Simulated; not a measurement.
# S4GeP, a composed functional: a self-consistent calculation at fixed positions

Program: an electronic-structure code (development build), plane waves with its own PAW datasets. The cell is a known structure type with other elements put in, at an estimated volume, with no exact symmetry. It was generated, and needn't be a real material.

## Input

Lengths are in Å, energies in eV and positions fractional. Keys for the starting density, mixing and convergence are left out.

```yaml
crystal:
  lattice:
    - [0.09958689, 5.5807238, -0.01208497]
    - [5.35536607, 0.09958689, 0.00062083]
    - [2.72697645, 2.84988967, -4.53388509]
  atoms:
    - { symbol: S, position: [0.365032, 0.431633, 0.740185] }
    - { symbol: S, position: [0.570485, 0.106601, 0.261412] }
    - { symbol: S, position: [0.894416, 0.824266, 0.739365] }
    - { symbol: S, position: [0.179555, 0.642191, 0.248449] }
    - { symbol: Ge, position: [0.985325, 0.996518, 0.00598] }
    - { symbol: P, position: [0.252385, 0.754023, 0.490324] }
kpoints:
  mp_grid: { grid: [4, 4, 4], shift: [0.5, 0.5, 0.5] }
magnetization:
  spin_polarized: false
scf:
  occupations: { method: fermi_dirac }
  lower_state_search: "off"
hamiltonian:
  pseudopotentials: { kind: paw }
  xc: { exchange: { rpbe: 0.4, rpw86: 0.6 }, correlation: pbe }
basis:
  ecutwfc: 420
```

## Result

- Free energy: -8729.4160 eV per cell, -1454.9027 eV per atom (its zero depends on the PAW datasets)
- Energy extrapolated to zero smearing: -8729.3681 eV per cell
- Valence electrons: 43
- k-points at the start of the run: 32
- Spin: not polarised

Electrons near each atom are the smooth valence density's integral over a sphere (radii in Å: S 1.32, Ge 1.40, P 1.39). The spheres may overlap, only waves up to 11 Å⁻¹ are summed, and the values aren't ionic charges.

| Atom | Electrons |
|---|---|
| S 1 | 5.45 |
| S 2 | 5.50 |
| S 3 | 5.50 |
| S 4 | 5.48 |
| Ge 5 | 12.91 |
| P 6 | 5.86 |

Long-wave Fourier components of the smooth valence density, as its integral over the cell times exp(-iG·r), in electrons:

| h k l | d, Å | Re | Im |
|---|---|---|---|
| 1 0 1 | 4.758 | 10.2 | 6.18 |
| 1 0 0 | 4.740 | 9.98 | -4.68 |
| 0 1 0 | 4.609 | 10.3 | 5.97 |
| 0 1 1 | 4.607 | 10.1 | -5.73 |
| 0 0 1 | 4.528 | 7.54 | -0.56 |
| 1 1 1 | 3.934 | 7.86 | 0.47 |
| 1 -1 0 | 3.794 | 7.75 | 0.68 |
| 1 1 2 | 2.974 | 11.3 | -9.31 |
| 1 1 0 | 2.966 | 11.3 | 10.6 |
| 1 -1 1 | 2.913 | 10.9 | 9.82 |
| 1 -1 -1 | 2.903 | 10.7 | -8.34 |
| 2 0 1 | 2.789 | 2.38 | 1.48 |
| 0 2 1 | 2.676 | 2.94 | 0.07 |
| 1 0 2 | 2.660 | 9.56 | 0.07 |

This state isn't known to be the ground state.
